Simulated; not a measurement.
# SO, PBE: a self-consistent calculation at fixed positions

Program: an electronic-structure code (development build), plane waves with its own PAW datasets. The system is an isolated atom, molecule or cluster in a periodic box.

## Input

Lengths are in Å, energies in eV and positions fractional. Keys for the starting density, mixing and convergence are left out.

```yaml
crystal:
  lattice:
    - [8.792791, 0.0, 0.0]
    - [0.0, 7.367219, 0.0]
    - [0.0, 0.0, 8.057063]
  atoms:
    - { symbol: S, position: [0.87988, 0.865458, 0.871452] }
    - { symbol: O, position: [0.139951, 0.893535, 0.800242] }
kpoints:
  mp_grid: { grid: [1, 1, 1], shift: [0.0, 0.0, 0.0] }
magnetization:
  spin_polarized: false
scf:
  occupations: { method: fermi_dirac }
  lower_state_search: "off"
hamiltonian:
  pseudopotentials: { kind: paw }
  xc: pbe
basis:
  ecutwfc: 420
```

## Result

- Free energy: -1461.8509 eV per cell, -730.9255 eV per atom (its zero depends on the PAW datasets)
- Energy extrapolated to zero smearing: -1461.7120 eV per cell
- Valence electrons: 12
- k-points at the start of the run: 1
- Spin: not polarised

Electrons near each atom are the smooth valence density's integral over a sphere (radii in Å: S 1.32, O 0.95). The spheres may overlap, only waves up to 11 Å⁻¹ are summed, and the values aren't ionic charges.

| Atom | Electrons |
|---|---|
| S 1 | 4.62 |
| O 2 | 5.09 |

Long-wave Fourier components of the smooth valence density, as its integral over the cell times exp(-iG·r), in electrons:

| h k l | d, Å | Re | Im |
|---|---|---|---|
| 1 0 0 | 8.793 | 7.65 | -0.96 |
| 0 0 1 | 8.057 | 5.35 | 9.25 |
| 0 1 0 | 7.367 | 7.84 | 7.31 |
| 1 0 1 | 5.940 | 5.24 | 6.68 |
| 1 0 -1 | 5.940 | 1.69 | -5.03 |
| 1 1 0 | 5.647 | 5.31 | 3.40 |
| 1 -1 0 | 5.647 | 4.64 | -5.95 |
| 0 1 1 | 5.437 | -2.25 | 9.50 |
| 0 1 -1 | 5.437 | 8.95 | -2.86 |
| 1 1 1 | 4.624 | -0.34 | 7.21 |
| 1 1 -1 | 4.624 | 3.43 | -2.36 |
| 1 -1 1 | 4.624 | 8.00 | 1.10 |
| 1 -1 -1 | 4.624 | -2.45 | -4.91 |
| 2 0 0 | 4.396 | -0.66 | -1.18 |

This state isn't known to be the ground state.
